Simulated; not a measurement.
# Na2OSbHg, PBE: a self-consistent calculation at fixed positions

Program: an electronic-structure code (development build), plane waves with its own PAW datasets. The cell is a crystal's, with a point defect. It was generated, and needn't be a real material.

## Input

Lengths are in Å, energies in eV and positions fractional. Keys for the starting density, mixing and convergence are left out.

```yaml
crystal:
  lattice:
    - [-0.011545, 3.691398, -0.063463]
    - [3.550578, -0.011545, 0.078783]
    - [1.616012, 1.963579, -7.078318]
  atoms:
    - { symbol: Na, position: [0.314629, 0.355642, 0.33638] }
    - { symbol: Na, position: [0.664206, 0.662549, 0.655993] }
    - { symbol: O, position: [0.146127, 0.122315, 0.707362] }
    - { symbol: Sb, position: [0.876748, 0.850933, 0.287517] }
    - { symbol: Hg, position: [0.993105, 0.011927, 0.999302] }
kpoints:
  mp_grid: { grid: [5, 5, 3], shift: [0.0, 0.0, 0.5] }
magnetization:
  spin_polarized: false
scf:
  occupations: { method: fermi_dirac }
  lower_state_search: "off"
hamiltonian:
  pseudopotentials: { kind: paw }
  xc: pbe
basis:
  ecutwfc: 420
```

## Result

- Free energy: -23832.6069 eV per cell, -4766.5214 eV per atom (its zero depends on the PAW datasets)
- Energy extrapolated to zero smearing: -23832.5863 eV per cell
- Valence electrons: 59
- k-points at the start of the run: 38
- Spin: not polarised

Electrons near each atom are the smooth valence density's integral over a sphere (radii in Å: Na 1.40, O 0.95, Sb 1.40, Hg 1.40). The spheres may overlap, only waves up to 11 Å⁻¹ are summed, and the values aren't ionic charges.

| Atom | Electrons |
|---|---|
| Na 1 | 8.84 |
| Na 2 | 8.37 |
| O 3 | 5.54 |
| Sb 4 | 14.14 |
| Hg 5 | 19.23 |

Long-wave Fourier components of the smooth valence density, as its integral over the cell times exp(-iG·r), in electrons:

| h k l | d, Å | Re | Im |
|---|---|---|---|
| 0 0 1 | 7.078 | 4.45 | -7.61 |
| 1 0 1 | 3.601 | 15.3 | -4.81 |
| 1 0 0 | 3.541 | 17.9 | 3.33 |
| 0 0 2 | 3.539 | -5.37 | 1.69 |
| 0 1 0 | 3.478 | 15.4 | 4.11 |
| 0 1 1 | 3.407 | 17.0 | -4.10 |
| 1 0 2 | 2.956 | 12.9 | 1.12 |
| 0 1 -1 | 2.897 | 13.3 | -0.83 |
| 1 0 -1 | 2.859 | 13.6 | 4.00 |
| 0 1 2 | 2.778 | 12.7 | -3.73 |
| 1 -1 0 | 2.564 | 34.3 | 0.92 |
| 1 1 1 | 2.551 | 34.4 | -0.02 |
| 1 -1 1 | 2.455 | 1.80 | -2.54 |
| 1 1 0 | 2.405 | 2.88 | 3.10 |

This state isn't known to be the ground state.
